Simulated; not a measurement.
# Zn6Sb3La2, PBE: a self-consistent calculation at fixed positions

Program: an electronic-structure code (development build), plane waves with its own PAW datasets. The cell is a known structure type with other elements put in, then strained and with its atoms displaced. It was generated, and needn't be a real material.

## Input

Lengths are in Å, energies in eV and positions fractional. Keys for the starting density, mixing and convergence are left out.

```yaml
crystal:
  lattice:
    - [8.006228, -0.016448, -0.00782]
    - [-4.017359, 6.923688, 0.007561]
    - [-0.004209, 0.002269, 4.294708]
  atoms:
    - { symbol: Zn, position: [0.178854, 0.010567, 0.010083] }
    - { symbol: Zn, position: [0.834597, 0.809927, 0.986676] }
    - { symbol: Zn, position: [0.998238, 0.176491, 0.960512] }
    - { symbol: Sb, position: [0.359716, 0.970521, 0.510833] }
    - { symbol: Sb, position: [0.618509, 0.625883, 0.483476] }
    - { symbol: Sb, position: [0.000677, 0.379844, 0.54149] }
    - { symbol: La, position: [0.320427, 0.644833, 0.989185] }
    - { symbol: La, position: [0.670989, 0.348807, 0.962461] }
    - { symbol: Zn, position: [0.72073, 0.009038, 0.508217] }
    - { symbol: Zn, position: [0.279308, 0.290812, 0.497806] }
    - { symbol: Zn, position: [0.013787, 0.735317, 0.531398] }
kpoints:
  mp_grid: { grid: [3, 3, 4], shift: [0.0, 0.0, 0.5] }
magnetization:
  spin_polarized: false
scf:
  occupations: { method: fermi_dirac }
  lower_state_search: "off"
hamiltonian:
  pseudopotentials: { kind: paw }
  xc: pbe
basis:
  ecutwfc: 420
```

## Result

- Free energy: -51870.3633 eV per cell, -4715.4876 eV per atom (its zero depends on the PAW datasets)
- Energy extrapolated to zero smearing: -51870.2666 eV per cell
- Valence electrons: 139
- k-points at the start of the run: 18
- Spin: not polarised

Electrons near each atom are the smooth valence density's integral over a sphere (radii in Å: Zn 1.40, Sb 1.40, La 1.40). The spheres may overlap, only waves up to 11 Å⁻¹ are summed, and the values aren't ionic charges.

| Atom | Electrons |
|---|---|
| Zn 1 | 11.40 |
| Zn 2 | 11.42 |
| Zn 3 | 11.48 |
| Sb 4 | 13.32 |
| Sb 5 | 13.32 |
| Sb 6 | 13.40 |
| La 7 | 8.28 |
| La 8 | 8.25 |
| Zn 9 | 11.24 |
| Zn 10 | 11.24 |
| Zn 11 | 11.36 |

Long-wave Fourier components of the smooth valence density, as its integral over the cell times exp(-iG·r), in electrons:

| h k l | d, Å | Re | Im |
|---|---|---|---|
| 1 -1 0 | 6.941 | 13.2 | 0.48 |
| 1 0 0 | 6.917 | 15.5 | -2.81 |
| 0 1 0 | 6.915 | 10.7 | 1.93 |
| 0 0 1 | 4.295 | -20.9 | 9.44 |
| 2 -1 0 | 4.003 | -12.0 | 11.1 |
| 1 -2 0 | 4.002 | -18.1 | -13.2 |
| 1 1 0 | 3.988 | -9.03 | -13.7 |
| 1 -1 -1 | 3.656 | 14.1 | 0.61 |
| 1 0 -1 | 3.651 | 12.7 | -5.12 |
| 0 1 1 | 3.650 | 11.3 | -2.41 |
| 1 -1 1 | 3.649 | 10.9 | -6.12 |
| 1 0 1 | 3.647 | 10.3 | 7.74 |
| 0 1 -1 | 3.647 | 6.19 | -1.58 |
| 2 -2 0 | 3.471 | -3.04 | -2.50 |

This state isn't known to be the ground state.
